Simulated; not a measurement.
# Cr2O5Sr3Br2, PBE: a self-consistent calculation at fixed positions

Program: an electronic-structure code (development build), plane waves with its own PAW datasets. The cell is a known structure type with other elements put in, then strained and with its atoms displaced. It was generated, and needn't be a real material.

## Input

Lengths are in Å, energies in eV and positions fractional. Keys for the starting density, mixing and convergence are left out.

```yaml
crystal:
  lattice:
    - [-0.027642, 3.852735, 0.008098]
    - [3.932856, -0.027642, -0.038742]
    - [2.077097, 1.886527, -12.709183]
  atoms:
    - { symbol: Cr, position: [0.458413, 0.375915, 0.154299] }
    - { symbol: Cr, position: [0.598786, 0.603148, 0.860613] }
    - { symbol: O, position: [0.0392, 0.553348, 0.836147] }
    - { symbol: O, position: [0.566779, 0.110315, 0.824577] }
    - { symbol: O, position: [0.909723, 0.393756, 0.172442] }
    - { symbol: O, position: [0.43927, 0.858964, 0.192684] }
    - { symbol: Sr, position: [0.131873, 0.182572, 0.69709] }
    - { symbol: Sr, position: [0.878446, 0.898931, 0.306998] }
    - { symbol: Br, position: [0.322309, 0.302595, 0.406827] }
    - { symbol: Br, position: [0.697156, 0.750296, 0.602179] }
    - { symbol: Sr, position: [0.953226, 0.026129, 0.00525] }
    - { symbol: O, position: [0.53449, 0.462449, 0.986842] }
kpoints:
  mp_grid: { grid: [5, 5, 2], shift: [0.5, 0.0, 0.0] }
magnetization:
  spin_polarized: false
scf:
  occupations: { method: fermi_dirac }
  lower_state_search: "off"
hamiltonian:
  pseudopotentials: { kind: paw }
  xc: pbe
basis:
  ecutwfc: 420
```

## Result

- Free energy: -25802.5178 eV per cell, -2150.2098 eV per atom (its zero depends on the PAW datasets)
- Energy extrapolated to zero smearing: -25802.3527 eV per cell
- Valence electrons: 102
- k-points at the start of the run: 26
- Spin: not polarised

Electrons near each atom are the smooth valence density's integral over a sphere (radii in Å: Cr 1.40, O 0.95, Sr 1.40, Br 1.40). The spheres may overlap, only waves up to 11 Å⁻¹ are summed, and the values aren't ionic charges.

| Atom | Electrons |
|---|---|
| Cr 1 | 14.05 |
| Cr 2 | 15.27 |
| O 3 | 5.75 |
| O 4 | 5.66 |
| O 5 | 5.72 |
| O 6 | 5.67 |
| Sr 7 | 8.14 |
| Sr 8 | 8.20 |
| Br 9 | 6.19 |
| Br 10 | 6.20 |
| Sr 11 | 8.08 |
| O 12 | 5.83 |

Long-wave Fourier components of the smooth valence density, as its integral over the cell times exp(-iG·r), in electrons:

| h k l | d, Å | Re | Im |
|---|---|---|---|
| 0 0 1 | 12.692 | 25.0 | -0.65 |
| 0 0 2 | 6.346 | -15.3 | 2.28 |
| 0 0 3 | 4.231 | -16.0 | 5.36 |
| 0 1 1 | 3.897 | -16.4 | -4.97 |
| 0 1 0 | 3.874 | -10.8 | -5.77 |
| 1 0 0 | 3.811 | -13.2 | 7.84 |
| 1 0 1 | 3.807 | -13.7 | 8.05 |
| 0 1 2 | 3.593 | -11.1 | -1.31 |
| 0 1 -1 | 3.539 | -6.74 | -0.13 |
| 1 0 -1 | 3.511 | -6.47 | 3.96 |
| 1 0 2 | 3.501 | -6.30 | 1.91 |
| 0 0 4 | 3.173 | -15.1 | 5.01 |
| 0 1 3 | 3.139 | 4.57 | -1.62 |
| 0 1 -2 | 3.079 | 8.61 | 2.17 |

This state isn't known to be the ground state.
